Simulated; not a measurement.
# Ba2CrAlS4, revPBE with spin-orbit coupling: a self-consistent calculation at fixed positions

Program: an electronic-structure code (development build), plane waves with its own PAW datasets. The cell is a crystal's, with a point defect. It was generated, and needn't be a real material.

## Input

Lengths are in Å, energies in eV and positions fractional. Keys for the starting density, mixing and convergence are left out.

```yaml
crystal:
  lattice:
    - [4.23408, -0.025256, 0.009116]
    - [-0.02842, 4.842631, 0.016417]
    - [0.020204, 0.032334, 9.648073]
  atoms:
    - { symbol: Ba, position: [0.201817, 0.734147, 0.330426] }
    - { symbol: Ba, position: [0.688558, 0.206776, 0.642666] }
    - { symbol: Cr, position: [0.70738, 0.228578, 0.10172] }
    - { symbol: Al, position: [0.192233, 0.700697, 0.907363] }
    - { symbol: S, position: [0.693166, 0.72965, 0.052075] }
    - { symbol: S, position: [0.240065, 0.228847, 0.925072] }
    - { symbol: S, position: [0.800246, 0.258478, 0.347488] }
    - { symbol: S, position: [0.295302, 0.783955, 0.645743] }
kpoints:
  mp_grid: { grid: [4, 4, 2], shift: [0.5, 0.0, 0.5] }
magnetization:
  noncollinear: true
  spin_orbit: true
scf:
  occupations: { method: methfessel_paxton, width: 0.1582 }
hamiltonian:
  pseudopotentials: { kind: paw_fr }
  xc: revpbe
basis:
  ecutwfc: 420
```

## Result

- Free energy: -19468.7965 eV per cell, -2433.5996 eV per atom (its zero depends on the PAW datasets)
- Energy extrapolated to zero smearing: -19468.7933 eV per cell
- Valence electrons: 61
- k-points at the start of the run: 16
- Spin: spinor wavefunctions, with every site's spin moment under 0.01 μB

Electrons near each atom are the smooth valence density's integral over a sphere (radii in Å: Ba 1.40, Cr 1.40, Al 1.40, S 1.32). The spheres may overlap, only waves up to 11 Å⁻¹ are summed, and the values aren't ionic charges.

| Atom | Electrons |
|---|---|
| Ba 1 | 7.41 |
| Ba 2 | 7.47 |
| Cr 3 | 13.09 |
| Al 4 | 2.00 |
| S 5 | 5.39 |
| S 6 | 5.39 |
| S 7 | 5.43 |
| S 8 | 5.43 |

Long-wave Fourier components of the smooth valence density, as its integral over the cell times exp(-iG·r), in electrons:

| h k l | d, Å | Re | Im |
|---|---|---|---|
| 0 0 1 | 9.648 | 6.68 | -6.83 |
| 0 1 0 | 4.842 | 2.94 | -10.2 |
| 0 0 2 | 4.824 | 2.71 | -9.93 |
| 0 1 1 | 4.340 | -1.88 | -5.31 |
| 0 1 -1 | 4.316 | 1.46 | -9.07 |
| 1 0 0 | 4.234 | -4.01 | 9.20 |
| 1 0 1 | 3.883 | 4.95 | 4.86 |
| 1 0 -1 | 3.871 | -10.1 | 9.34 |
| 0 1 2 | 3.429 | -6.96 | -6.28 |
| 0 1 -2 | 3.406 | 7.02 | 0.21 |
| 0 0 3 | 3.216 | 11.8 | -5.85 |
| 1 -1 0 | 3.206 | -18.0 | -1.06 |
| 1 0 2 | 3.189 | 12.9 | 11.4 |
| 1 0 -2 | 3.175 | -16.3 | -3.49 |

A later search on this cell and these settings reached a state 206 meV per atom lower, so the state above isn't the ground state.
